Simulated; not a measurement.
# LiMg2GaRh2AgAu, a composed functional: a self-consistent calculation at fixed positions

Program: an electronic-structure code (development build), plane waves with its own PAW datasets. The cell is a stack of two films. It was generated, and needn't be a real material.

## Input

Lengths are in Å, energies in eV and positions fractional. Keys for the starting density, mixing and convergence are left out.

```yaml
crystal:
  lattice:
    - [4.459579, 0.163396, -0.011085]
    - [2.371294, 3.912589, 0.031915]
    - [-0.01964, 0.076634, 7.789943]
  atoms:
    - { symbol: Li, position: [0.178529, 0.896705, 0.314677] }
    - { symbol: Mg, position: [0.765705, 0.547639, 0.187626] }
    - { symbol: Mg, position: [0.595421, 0.148568, 0.428369] }
    - { symbol: Ga, position: [0.531539, 0.175624, 0.05718] }
    - { symbol: Rh, position: [0.68109, 0.014379, 0.757254] }
    - { symbol: Rh, position: [0.033394, 0.38822, 0.552534] }
    - { symbol: Ag, position: [0.330781, 0.72564, 0.664647] }
    - { symbol: Au, position: [0.005686, 0.345796, 0.866715] }
kpoints:
  mp_grid: { grid: [5, 5, 3], shift: [0.0, 0.0, 0.5] }
magnetization:
  spin_polarized: false
scf:
  occupations: { method: fermi_dirac }
  lower_state_search: "off"
hamiltonian:
  pseudopotentials: { kind: paw }
  xc: { exchange: { rpbe: 0.25, slater: 0.75 }, correlation: lyp }
basis:
  ecutwfc: 420
```

## Result

- Free energy: -40548.1265 eV per cell, -5068.5158 eV per atom (its zero depends on the PAW datasets)
- Energy extrapolated to zero smearing: -40548.0546 eV per cell
- Valence electrons: 108
- k-points at the start of the run: 38
- Spin: not polarised

Electrons near each atom are the smooth valence density's integral over a sphere (radii in Å: Li 1.40, Mg 1.40, Ga 1.40, Rh 1.40, Ag 1.40, Au 1.40). The spheres may overlap, only waves up to 11 Å⁻¹ are summed, and the values aren't ionic charges.

| Atom | Electrons |
|---|---|
| Li 1 | 2.88 |
| Mg 2 | 9.13 |
| Mg 3 | 9.33 |
| Ga 4 | 12.17 |
| Rh 5 | 16.39 |
| Rh 6 | 16.38 |
| Ag 7 | 18.31 |
| Au 8 | 18.07 |

Long-wave Fourier components of the smooth valence density, as its integral over the cell times exp(-iG·r), in electrons:

| h k l | d, Å | Re | Im |
|---|---|---|---|
| 0 0 1 | 7.789 | -6.09 | 29.8 |
| 1 1 0 | 3.975 | -14.5 | -0.91 |
| 0 0 2 | 3.894 | -5.33 | -10.1 |
| 0 1 0 | 3.823 | -3.70 | -18.3 |
| 1 0 0 | 3.729 | -0.94 | 7.84 |
| 1 1 1 | 3.548 | -4.24 | 1.09 |
| 1 1 -1 | 3.534 | -7.97 | 0.92 |
| 0 1 1 | 3.459 | -0.81 | -5.90 |
| 0 1 -1 | 3.405 | 4.73 | -12.4 |
| 1 0 -1 | 3.383 | -10.9 | 3.01 |
| 1 0 1 | 3.344 | 6.07 | 17.2 |
| 1 1 2 | 2.789 | -11.7 | -1.55 |
| 1 1 -2 | 2.775 | -6.99 | 12.1 |
| 0 1 2 | 2.756 | 9.86 | -12.9 |

This state isn't known to be the ground state.
